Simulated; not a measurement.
# Mn2Li4O6, PBE: a self-consistent calculation at fixed positions

Program: an electronic-structure code (development build), plane waves with its own PAW datasets. The cell matches entry 1514066 of the Crystallography Open Database, at 0.976 times its volume per atom.

## Input

Lengths are in Å, energies in eV and positions fractional. Keys for the starting density, mixing and convergence are left out.

```yaml
crystal:
  lattice:
    - [2.438444, 4.218896, 0.0]
    - [2.438444, -4.218896, 0.0]
    - [1.64928, 0.0, -4.689663]
  atoms:
    - { symbol: Mn, position: [0.1661, 0.8339, 0.0] }
    - { symbol: Mn, position: [0.8339, 0.1661, 0.0] }
    - { symbol: Li, position: [0.5, 0.5, 0.0] }
    - { symbol: Li, position: [0.0, 0.0, 0.5] }
    - { symbol: Li, position: [0.6617, 0.3383, 0.5] }
    - { symbol: Li, position: [0.3383, 0.6617, 0.5] }
    - { symbol: O, position: [0.219, 0.219, 0.774] }
    - { symbol: O, position: [0.781, 0.781, 0.226] }
    - { symbol: O, position: [0.5771, 0.9295, 0.7769] }
    - { symbol: O, position: [0.0705, 0.4229, 0.2231] }
    - { symbol: O, position: [0.4229, 0.0705, 0.2231] }
    - { symbol: O, position: [0.9295, 0.5771, 0.7769] }
kpoints:
  mp_grid: { grid: [5, 5, 4], shift: [0.0, 0.0, 0.0] }
magnetization:
  spin_polarized: false
scf:
  occupations: { method: fermi_dirac }
  lower_state_search: "off"
hamiltonian:
  pseudopotentials: { kind: paw }
  xc: pbe
basis:
  ecutwfc: 420
```

## Result

- Free energy: -12027.6705 eV per cell, -1002.3059 eV per atom (its zero depends on the PAW datasets)
- Energy extrapolated to zero smearing: -12027.4899 eV per cell
- Valence electrons: 78
- k-points at the start of the run: 33
- Spin: not polarised

Electrons near each atom are the smooth valence density's integral over a sphere (radii in Å: Mn 1.40, Li 1.40, O 0.95). The spheres may overlap, only waves up to 11 Å⁻¹ are summed, and the values aren't ionic charges.

| Atom | Electrons |
|---|---|
| Mn 1 | 16.13 |
| Mn 2 | 16.13 |
| Li 3 | 3.93 |
| Li 4 | 3.61 |
| Li 5 | 3.52 |
| Li 6 | 3.52 |
| O 7 | 5.74 |
| O 8 | 5.74 |
| O 9 | 5.73 |
| O 10 | 5.73 |
| O 11 | 5.73 |
| O 12 | 5.73 |

Long-wave Fourier components of the smooth valence density, as its integral over the cell times exp(-iG·r), in electrons:

| h k l | d, Å | Re | Im |
|---|---|---|---|
| 0 0 1 | 4.690 | 25.6 | 0.00 |
| 1 -1 0 | 4.219 | -11.5 | 0.00 |
| 1 0 0 | 4.039 | 11.8 | 0.00 |
| 0 1 0 | 4.039 | 11.8 | 0.00 |
| 0 1 1 | 3.627 | 10.6 | 0.00 |
| 1 0 1 | 3.627 | 10.6 | 0.00 |
| 1 -1 1 | 3.136 | -9.11 | 0.00 |
| 1 -1 -1 | 3.136 | -9.11 | 0.00 |
| 1 0 -1 | 2.697 | 7.43 | 0.00 |
| 0 1 -1 | 2.697 | 7.43 | 0.00 |
| 1 1 1 | 2.405 | 12.9 | 0.00 |
| 1 -2 0 | 2.400 | -13.1 | 0.00 |
| 2 -1 0 | 2.400 | -13.1 | 0.00 |
| 0 1 2 | 2.346 | 5.39 | 0.00 |

This state isn't known to be the ground state.
